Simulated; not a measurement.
# S4BCr, a composed functional: a self-consistent calculation at fixed positions

Program: an electronic-structure code (development build), plane waves with its own PAW datasets. The cell is a known structure type with other elements put in, at an estimated volume. It was generated, and needn't be a real material.

## Input

Lengths are in Å, energies in eV and positions fractional. Keys for the starting density, mixing and convergence are left out.

```yaml
crystal:
  lattice:
    - [0.0, 5.102668, 0.0]
    - [5.442845, 0.0, 0.0]
    - [2.721423, 2.551334, -4.393154]
  atoms:
    - { symbol: S, position: [0.405, 0.315, 0.77] }
    - { symbol: S, position: [0.825, 0.915, 0.77] }
    - { symbol: S, position: [0.595, 0.085, 0.23] }
    - { symbol: S, position: [0.175, 0.685, 0.23] }
    - { symbol: B, position: [0.5, 0.0, 0.0] }
    - { symbol: Cr, position: [0.0, 0.0, 0.0] }
kpoints:
  mp_grid: { grid: [4, 4, 4], shift: [0.0, 0.0, 0.0] }
magnetization:
  spin_polarized: false
scf:
  occupations: { method: gaussian, width: 0.2397 }
  lower_state_search: "off"
hamiltonian:
  pseudopotentials: { kind: paw }
  xc: { exchange: r2scan, correlation: pbesol }
total_charge: -2
basis:
  ecutwfc: 500
```

## Result

- Free energy: -7167.8479 eV per cell, -1194.6413 eV per atom (its zero depends on the PAW datasets)
- Energy extrapolated to zero smearing: -7167.7909 eV per cell
- Valence electrons: 43
- k-points at the start of the run: 18
- Spin: not polarised

Electrons near each atom are the smooth valence density's integral over a sphere (radii in Å: S 1.32, B 1.15, Cr 1.40). The spheres may overlap, only waves up to 11 Å⁻¹ are summed, and the values aren't ionic charges.

| Atom | Electrons |
|---|---|
| S 1 | 5.84 |
| S 2 | 5.84 |
| S 3 | 5.84 |
| S 4 | 5.84 |
| B 5 | 3.83 |
| Cr 6 | 14.63 |

Long-wave Fourier components of the smooth valence density, as its integral over the cell times exp(-iG·r), in electrons:

| h k l | d, Å | Re | Im |
|---|---|---|---|
| 0 1 1 | 4.627 | 17.7 | 0.00 |
| 0 1 0 | 4.627 | 17.7 | 0.00 |
| 1 0 0 | 4.412 | 6.32 | 0.00 |
| 1 0 1 | 4.412 | 6.32 | 0.00 |
| 0 0 1 | 4.393 | 15.5 | 0.00 |
| 1 1 1 | 3.723 | 7.89 | 0.00 |
| 1 -1 0 | 3.723 | 7.89 | 0.00 |
| 1 -1 -1 | 2.840 | 7.74 | -8.96 |
| 1 1 0 | 2.840 | 7.74 | 8.96 |
| 1 1 2 | 2.840 | 7.74 | -8.96 |
| 1 -1 1 | 2.840 | 7.74 | 8.96 |
| 0 2 1 | 2.721 | 3.04 | 0.00 |
| 0 1 2 | 2.579 | 8.04 | 0.00 |
| 0 1 -1 | 2.579 | 8.04 | 0.00 |

This state isn't known to be the ground state.
